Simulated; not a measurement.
# Pr4Ge4Nb4, a composed functional: a self-consistent calculation at fixed positions

Program: an electronic-structure code (development build), plane waves with its own PAW datasets. The cell is a known structure type with other elements put in, at an estimated volume. It was generated, and needn't be a real material.

## Input

Lengths are in Å, energies in eV and positions fractional. Keys for the starting density, mixing and convergence are left out.

```yaml
crystal:
  lattice:
    - [7.79390074, 0.0, 0.0]
    - [0.0, 4.60811998, 0.0]
    - [0.0, 0.0, 8.59624498]
  atoms:
    - { symbol: Pr, position: [0.0157, 0.25, 0.6799] }
    - { symbol: Pr, position: [0.4843, 0.75, 0.1799] }
    - { symbol: Pr, position: [0.5157, 0.25, 0.8201] }
    - { symbol: Pr, position: [0.9843, 0.75, 0.3201] }
    - { symbol: Ge, position: [0.2775, 0.25, 0.3844] }
    - { symbol: Ge, position: [0.2225, 0.75, 0.8844] }
    - { symbol: Ge, position: [0.7775, 0.25, 0.1156] }
    - { symbol: Ge, position: [0.7225, 0.75, 0.6156] }
    - { symbol: Nb, position: [0.1383, 0.25, 0.0626] }
    - { symbol: Nb, position: [0.3617, 0.75, 0.5626] }
    - { symbol: Nb, position: [0.6383, 0.25, 0.4374] }
    - { symbol: Nb, position: [0.8617, 0.75, 0.9374] }
kpoints:
  mp_grid: { grid: [3, 4, 2], shift: [0.0, 0.0, 0.5] }
magnetization:
  spin_polarized: false
scf:
  occupations: { method: fermi_dirac }
  lower_state_search: standard
hamiltonian:
  pseudopotentials: { kind: paw }
  xc: { exchange: r2scan, correlation: pbe }
basis:
  ecutwfc: 500
```

## Result

- Free energy: -63249.7380 eV per cell, -5270.8115 eV per atom (its zero depends on the PAW datasets)
- Energy extrapolated to zero smearing: -63248.9858 eV per cell
- Valence electrons: 160
- k-points at the start of the run: 6
- Spin: not polarised

Electrons near each atom are the smooth valence density's integral over a sphere (radii in Å: Pr 1.40, Ge 1.40, Nb 1.40). The spheres may overlap, only waves up to 11 Å⁻¹ are summed, and the values aren't ionic charges.

| Atom | Electrons |
|---|---|
| Pr 1 | 10.32 |
| Pr 2 | 10.32 |
| Pr 3 | 10.32 |
| Pr 4 | 10.32 |
| Ge 5 | 12.98 |
| Ge 6 | 12.98 |
| Ge 7 | 12.98 |
| Ge 8 | 12.98 |
| Nb 9 | 11.02 |
| Nb 10 | 11.02 |
| Nb 11 | 11.02 |
| Nb 12 | 11.02 |

Long-wave Fourier components of the smooth valence density, as its integral over the cell times exp(-iG·r), in electrons:

| h k l | d, Å | Re | Im |
|---|---|---|---|
| 1 0 1 | 5.774 | 15.0 | 0.00 |
| 1 0 -1 | 5.774 | 15.0 | 0.00 |
| 0 0 2 | 4.298 | 10.6 | 0.00 |
| 0 1 1 | 4.061 | -15.2 | 0.00 |
| 0 1 -1 | 4.061 | 15.2 | 0.00 |
| 2 0 0 | 3.897 | -17.6 | 0.00 |
| 1 0 2 | 3.764 | 22.5 | 0.00 |
| 1 0 -2 | 3.764 | -22.5 | 0.00 |
| 1 1 1 | 3.602 | 9.96 | 0.00 |
| 1 1 -1 | 3.602 | 9.96 | 0.00 |
| 1 -1 1 | 3.602 | -9.96 | 0.00 |
| 1 -1 -1 | 3.602 | -9.96 | 0.00 |
| 2 0 1 | 3.549 | 2.59 | 0.00 |
| 2 0 -1 | 3.549 | -2.59 | 0.00 |

This state isn't known to be the ground state.
